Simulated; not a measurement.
# O6W2, PBE: a self-consistent calculation at fixed positions

Program: an electronic-structure code (development build), plane waves with its own PAW datasets. The cell matches entry 1521534 of the Crystallography Open Database, at 1.000 times its volume per atom.

## Input

Lengths are in Å, energies in eV and positions fractional. Keys for the starting density, mixing and convergence are left out.

```yaml
crystal:
  lattice:
    - [5.558, 0.0, 0.0]
    - [0.0, 5.558, 0.0]
    - [0.0, 0.0, 3.745]
  atoms:
    - { symbol: O, position: [0.25, 0.25, 0.478] }
    - { symbol: O, position: [0.75, 0.75, 0.522] }
    - { symbol: W, position: [0.25, 0.25, 0.9271] }
    - { symbol: W, position: [0.75, 0.75, 0.0729] }
    - { symbol: O, position: [0.0, 0.0, 0.0] }
    - { symbol: O, position: [0.5, 0.0, 0.0] }
    - { symbol: O, position: [0.5, 0.5, 0.0] }
    - { symbol: O, position: [0.0, 0.5, 0.0] }
kpoints:
  mp_grid: { grid: [3, 3, 5], shift: [0.5, 0.5, 0.5] }
magnetization:
  spin_polarized: false
scf:
  occupations: { method: gaussian, width: 0.0169 }
  lower_state_search: "off"
hamiltonian:
  pseudopotentials: { kind: paw }
  xc: pbe
basis:
  ecutwfc: 420
```

## Result

- Free energy: -24175.6491 eV per cell, -3021.9561 eV per atom (its zero depends on the PAW datasets)
- Energy extrapolated to zero smearing: -24175.6491 eV per cell
- Valence electrons: 64
- k-points at the start of the run: 9
- Spin: not polarised

Electrons near each atom are the smooth valence density's integral over a sphere (radii in Å: O 0.95, W 1.40). The spheres may overlap, only waves up to 11 Å⁻¹ are summed, and the values aren't ionic charges.

| Atom | Electrons |
|---|---|
| O 1 | 5.93 |
| O 2 | 5.93 |
| W 3 | 13.45 |
| W 4 | 13.45 |
| O 5 | 5.70 |
| O 6 | 5.70 |
| O 7 | 5.70 |
| O 8 | 5.70 |

Long-wave Fourier components of the smooth valence density, as its integral over the cell times exp(-iG·r), in electrons:

| h k l | d, Å | Re | Im |
|---|---|---|---|
| 1 1 0 | 3.930 | -28.0 | 0.00 |
| 1 -1 0 | 3.930 | 28.0 | 0.00 |
| 0 0 1 | 3.745 | 25.7 | 0.00 |
| 0 1 1 | 3.106 | 5.31 | 0.00 |
| 0 1 -1 | 3.106 | -5.31 | 0.00 |
| 1 0 1 | 3.106 | 5.31 | 0.00 |
| 1 0 -1 | 3.106 | -5.31 | 0.00 |
| 0 2 0 | 2.779 | -4.47 | 0.00 |
| 2 0 0 | 2.779 | -4.47 | 0.00 |
| 1 1 1 | 2.711 | -3.00 | 0.00 |
| 1 1 -1 | 2.711 | -3.00 | 0.00 |
| 1 -1 1 | 2.711 | 3.00 | 0.00 |
| 1 -1 -1 | 2.711 | 3.00 | 0.00 |
| 0 2 1 | 2.232 | 12.1 | 0.00 |

This state isn't known to be the ground state.
